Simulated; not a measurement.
# CH4, PBE: a self-consistent calculation at fixed positions

Program: an electronic-structure code (development build), plane waves with its own PAW datasets. The system is an isolated atom, molecule or cluster in a periodic box.

## Input

Lengths are in Å, energies in eV and positions fractional. Keys for the starting density, mixing and convergence are left out.

```yaml
crystal:
  lattice:
    - [8.65368, 0.0, 0.0]
    - [0.0, 8.538094, 0.0]
    - [0.0, 0.0, 8.781239]
  atoms:
    - { symbol: C, position: [0.475854264, 0.532812083, 0.502303338] }
    - { symbol: H, position: [0.4094324, 0.585024845, 0.596515147] }
    - { symbol: H, position: [0.5905676, 0.579566728, 0.498206479] }
    - { symbol: H, position: [0.418827257, 0.57103474, 0.403484853] }
    - { symbol: H, position: [0.47681474, 0.414975155, 0.501577412] }
kpoints:
  mp_grid: { grid: [1, 1, 1], shift: [0.0, 0.0, 0.0] }
magnetization:
  spin_polarized: false
scf:
  occupations: { method: fermi_dirac }
  lower_state_search: "off"
hamiltonian:
  pseudopotentials: { kind: paw }
  xc: pbe
basis:
  ecutwfc: 420
```

## Result

- Free energy: -315.4776 eV per cell, -63.0955 eV per atom (its zero depends on the PAW datasets)
- Energy extrapolated to zero smearing: -315.4776 eV per cell
- Valence electrons: 8
- k-points at the start of the run: 1
- Spin: not polarised

Electrons near each atom are the smooth valence density's integral over a sphere (radii in Å: C 1.06, H 0.66). The spheres may overlap, only waves up to 11 Å⁻¹ are summed, and the values aren't ionic charges.

| Atom | Electrons |
|---|---|
| C 1 | 4.75 |
| H 2 | 0.86 |
| H 3 | 0.90 |
| H 4 | 0.93 |
| H 5 | 0.98 |

Long-wave Fourier components of the smooth valence density, as its integral over the cell times exp(-iG·r), in electrons:

| h k l | d, Å | Re | Im |
|---|---|---|---|
| 0 0 1 | 8.781 | -7.23 | 0.06 |
| 1 0 0 | 8.654 | -7.09 | -1.16 |
| 0 1 0 | 8.538 | -7.00 | 1.62 |
| 1 0 1 | 6.164 | 6.47 | 0.91 |
| 1 0 -1 | 6.164 | 6.40 | 0.99 |
| 0 1 1 | 6.122 | 6.31 | -1.43 |
| 0 1 -1 | 6.122 | 6.38 | -1.36 |
| 1 1 0 | 6.078 | 6.47 | -0.34 |
| 1 -1 0 | 6.078 | 5.99 | 2.38 |
| 1 1 1 | 4.997 | -5.83 | 0.38 |
| 1 1 -1 | 4.997 | -5.83 | 0.28 |
| 1 -1 1 | 4.997 | -5.54 | -2.01 |
| 1 -1 -1 | 4.997 | -5.46 | -2.01 |
| 0 0 2 | 4.391 | 5.37 | -0.09 |

This state isn't known to be the ground state.
